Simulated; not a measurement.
# HgMnO3, r2SCAN: a self-consistent calculation at fixed positions

Program: an electronic-structure code (development build), plane waves with its own PAW datasets. The cell is a known structure type with other elements put in, at an estimated volume. It was generated, and needn't be a real material.

## Input

Lengths are in Å, energies in eV and positions fractional. Keys for the starting density, mixing and convergence are left out.

```yaml
crystal:
  lattice:
    - [3.75099355, 0.0, 0.0]
    - [0.0, 3.75099355, 0.0]
    - [0.0, 0.0, 4.00882022]
  atoms:
    - { symbol: Hg, position: [0.0, 0.0, 0.0] }
    - { symbol: Mn, position: [0.5, 0.5, 0.541] }
    - { symbol: O, position: [0.5, 0.5, 0.1148] }
    - { symbol: O, position: [0.5, 0.0, 0.6208] }
    - { symbol: O, position: [0.0, 0.5, 0.6208] }
kpoints:
  mp_grid: { grid: [5, 5, 5], shift: [0.0, 0.0, 0.0] }
magnetization:
  spin_polarized: false
scf:
  occupations: { method: tetrahedron }
  lower_state_search: "off"
hamiltonian:
  pseudopotentials: { kind: paw }
  xc: r2scan
basis:
  ecutwfc: 500
```

## Result

- Free energy: -19433.3783 eV per cell, -3886.6757 eV per atom (its zero depends on the PAW datasets)
- Valence electrons: 53
- k-points at the start of the run: 18
- Spin: not polarised

Electrons near each atom are the smooth valence density's integral over a sphere (radii in Å: Hg 1.40, Mn 1.40, O 0.95). The spheres may overlap, only waves up to 11 Å⁻¹ are summed, and the values aren't ionic charges.

| Atom | Electrons |
|---|---|
| Hg 1 | 18.39 |
| Mn 2 | 15.97 |
| O 3 | 5.64 |
| O 4 | 5.67 |
| O 5 | 5.67 |

Long-wave Fourier components of the smooth valence density, as the integral over the cell of the density times exp(-iG·r), in electrons:

| h k l | d, Å | Re | Im |
|---|---|---|---|
| 0 0 1 | 4.009 | 0.05 | 6.64 |
| 0 1 0 | 3.751 | -1.84 | 0.00 |
| 1 0 0 | 3.751 | -1.84 | 0.00 |
| 0 1 1 | 2.739 | 17.8 | 0.35 |
| 0 1 -1 | 2.739 | 17.8 | -0.35 |
| 1 0 1 | 2.739 | 17.8 | 0.35 |
| 1 0 -1 | 2.739 | 17.8 | -0.35 |
| 1 1 0 | 2.652 | 16.5 | 0.00 |
| 1 -1 0 | 2.652 | 16.5 | 0.00 |
| 1 1 1 | 2.212 | 8.67 | -4.90 |
| 1 1 -1 | 2.212 | 8.67 | 4.90 |
| 1 -1 1 | 2.212 | 8.67 | -4.90 |
| 1 -1 -1 | 2.212 | 8.67 | 4.90 |
| 0 0 2 | 2.004 | 15.1 | -12.7 |

This state isn't known to be the ground state. Spin polarisation was switched off, and a magnetic state may lie much lower.
